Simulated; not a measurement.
# YOs2Si2, PBE: a self-consistent calculation at fixed positions

Program: an electronic-structure code (development build), plane waves with its own PAW datasets. The cell is disordered. It was generated, and needn't be a real material.

## Input

Lengths are in Å, energies in eV and positions fractional. Keys for the starting density, mixing and convergence are left out.

```yaml
crystal:
  lattice:
    - [4.399041, 0.143574, 0.244946]
    - [-0.136146, 4.809531, 0.957318]
    - [0.527759, -0.517188, 4.138172]
  atoms:
    - { symbol: "Y", position: [0.028501, 0.140361, 0.361303] }
    - { symbol: Os, position: [0.380497, 0.639132, 0.343265] }
    - { symbol: Os, position: [0.601202, 0.287978, 0.924194] }
    - { symbol: Si, position: [0.326741, 0.888614, 0.824622] }
    - { symbol: Si, position: [0.917674, 0.664005, 0.097611] }
kpoints:
  mp_grid: { grid: [4, 4, 4], shift: [0.5, 0.0, 0.0] }
magnetization:
  spin_polarized: false
scf:
  occupations: { method: fermi_dirac }
  lower_state_search: "off"
hamiltonian:
  pseudopotentials: { kind: paw }
  xc: pbe
basis:
  ecutwfc: 420
```

## Result

- Free energy: -27887.7371 eV per cell, -5577.5474 eV per atom (its zero depends on the PAW datasets)
- Energy extrapolated to zero smearing: -27887.6574 eV per cell
- Valence electrons: 51
- k-points at the start of the run: 32
- Spin: not polarised

Electrons near each atom are the smooth valence density's integral over a sphere (radii in Å: Y 1.40, Os 1.40, Si 1.40). The spheres may overlap, only waves up to 11 Å⁻¹ are summed, and the values aren't ionic charges.

| Atom | Electrons |
|---|---|
| Y 1 | 9.20 |
| Os 2 | 15.09 |
| Os 3 | 14.85 |
| Si 4 | 3.96 |
| Si 5 | 3.81 |

Long-wave Fourier components of the smooth valence density, as its integral over the cell times exp(-iG·r), in electrons:

| h k l | d, Å | Re | Im |
|---|---|---|---|
| 0 1 0 | 4.894 | -5.49 | -5.10 |
| 1 0 0 | 4.339 | -10.3 | -3.32 |
| 0 0 1 | 4.129 | 1.95 | -9.25 |
| 1 0 1 | 3.293 | -13.8 | 6.42 |
| 0 1 1 | 3.264 | 6.16 | -5.89 |
| 1 1 0 | 3.252 | 19.2 | -0.64 |
| 1 -1 0 | 3.242 | -1.29 | 2.57 |
| 0 1 -1 | 3.058 | -7.72 | -10.7 |
| 1 1 1 | 2.805 | -6.50 | 2.82 |
| 1 0 -1 | 2.759 | 1.61 | 10.3 |
| 1 -1 1 | 2.665 | 7.08 | -17.7 |
| 1 -1 -1 | 2.448 | -15.2 | -8.15 |
| 0 2 0 | 2.447 | -8.57 | -7.52 |
| 1 1 -1 | 2.361 | 4.31 | 10.8 |

This state isn't known to be the ground state.
